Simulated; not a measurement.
# Nb4Se10Ru2, r2SCAN: a self-consistent calculation at fixed positions

Program: an electronic-structure code (development build), plane waves with its own PAW datasets. The cell is a known structure type with other elements put in, at an estimated volume. It was generated, and needn't be a real material.

## Input

Lengths are in Å, energies in eV and positions fractional. Keys for the starting density, mixing and convergence are left out.

```yaml
crystal:
  lattice:
    - [3.561816, 0.0, 0.0]
    - [1.780908, -6.543181, 0.0]
    - [0.0, 0.0, -15.940471]
  atoms:
    - { symbol: Nb, position: [0.72116, 0.55768, 0.88978] }
    - { symbol: Nb, position: [0.27884, 0.44232, 0.38978] }
    - { symbol: Nb, position: [0.27884, 0.44232, 0.11022] }
    - { symbol: Nb, position: [0.72116, 0.55768, 0.61022] }
    - { symbol: Se, position: [0.82679, 0.34642, 0.75] }
    - { symbol: Se, position: [0.17321, 0.65358, 0.25] }
    - { symbol: Se, position: [0.35417, 0.29166, 0.95066] }
    - { symbol: Se, position: [0.64583, 0.70834, 0.45066] }
    - { symbol: Se, position: [0.64583, 0.70834, 0.04934] }
    - { symbol: Se, position: [0.35417, 0.29166, 0.54934] }
    - { symbol: Se, position: [0.08046, 0.83908, 0.86227] }
    - { symbol: Se, position: [0.91954, 0.16092, 0.36227] }
    - { symbol: Se, position: [0.91954, 0.16092, 0.13773] }
    - { symbol: Se, position: [0.08046, 0.83908, 0.63773] }
    - { symbol: Ru, position: [0.20096, 0.59808, 0.75] }
    - { symbol: Ru, position: [0.79904, 0.40192, 0.25] }
kpoints:
  mp_grid: { grid: [5, 3, 2], shift: [0.5, 0.5, 0.0] }
magnetization:
  spin_polarized: false
scf:
  occupations: { method: fermi_dirac }
  lower_state_search: "off"
hamiltonian:
  pseudopotentials: { kind: paw }
  xc: r2scan
basis:
  ecutwfc: 500
```

## Result

- Free energy: -84830.1695 eV per cell, -5301.8856 eV per atom (its zero depends on the PAW datasets)
- Energy extrapolated to zero smearing: -84830.0983 eV per cell
- Valence electrons: 244
- k-points at the start of the run: 16
- Spin: not polarised

Electrons near each atom are the smooth valence density's integral over a sphere (radii in Å: Nb 1.40, Se 1.40, Ru 1.40). The spheres may overlap, only waves up to 11 Å⁻¹ are summed, and the values aren't ionic charges.

| Atom | Electrons |
|---|---|
| Nb 1 | 11.28 |
| Nb 2 | 11.28 |
| Nb 3 | 11.28 |
| Nb 4 | 11.28 |
| Se 5 | 15.28 |
| Se 6 | 15.28 |
| Se 7 | 15.09 |
| Se 8 | 15.09 |
| Se 9 | 15.09 |
| Se 10 | 15.09 |
| Se 11 | 15.19 |
| Se 12 | 15.19 |
| Se 13 | 15.19 |
| Se 14 | 15.19 |
| Ru 15 | 15.47 |
| Ru 16 | 15.47 |

Long-wave Fourier components of the smooth valence density, as its integral over the cell times exp(-iG·r), in electrons:

| h k l | d, Å | Re | Im |
|---|---|---|---|
| 0 0 2 | 7.970 | -11.5 | 0.00 |
| 0 1 0 | 6.543 | -65.1 | 0.00 |
| 0 1 1 | 6.053 | -22.4 | 0.00 |
| 0 1 -1 | 6.053 | 22.4 | 0.00 |
| 0 1 2 | 5.057 | 14.0 | 0.00 |
| 0 1 -2 | 5.057 | 14.0 | 0.00 |
| 0 1 3 | 4.125 | -0.78 | 0.00 |
| 0 1 -3 | 4.125 | 0.78 | 0.00 |
| 0 0 4 | 3.985 | -15.1 | 0.00 |
| 1 0 0 | 3.437 | 24.3 | 0.00 |
| 1 1 0 | 3.437 | 24.3 | 0.00 |
| 0 1 4 | 3.404 | -31.8 | 0.00 |
| 0 1 -4 | 3.404 | -31.8 | 0.00 |
| 1 0 1 | 3.360 | 9.23 | 0.00 |

This state isn't known to be the ground state.
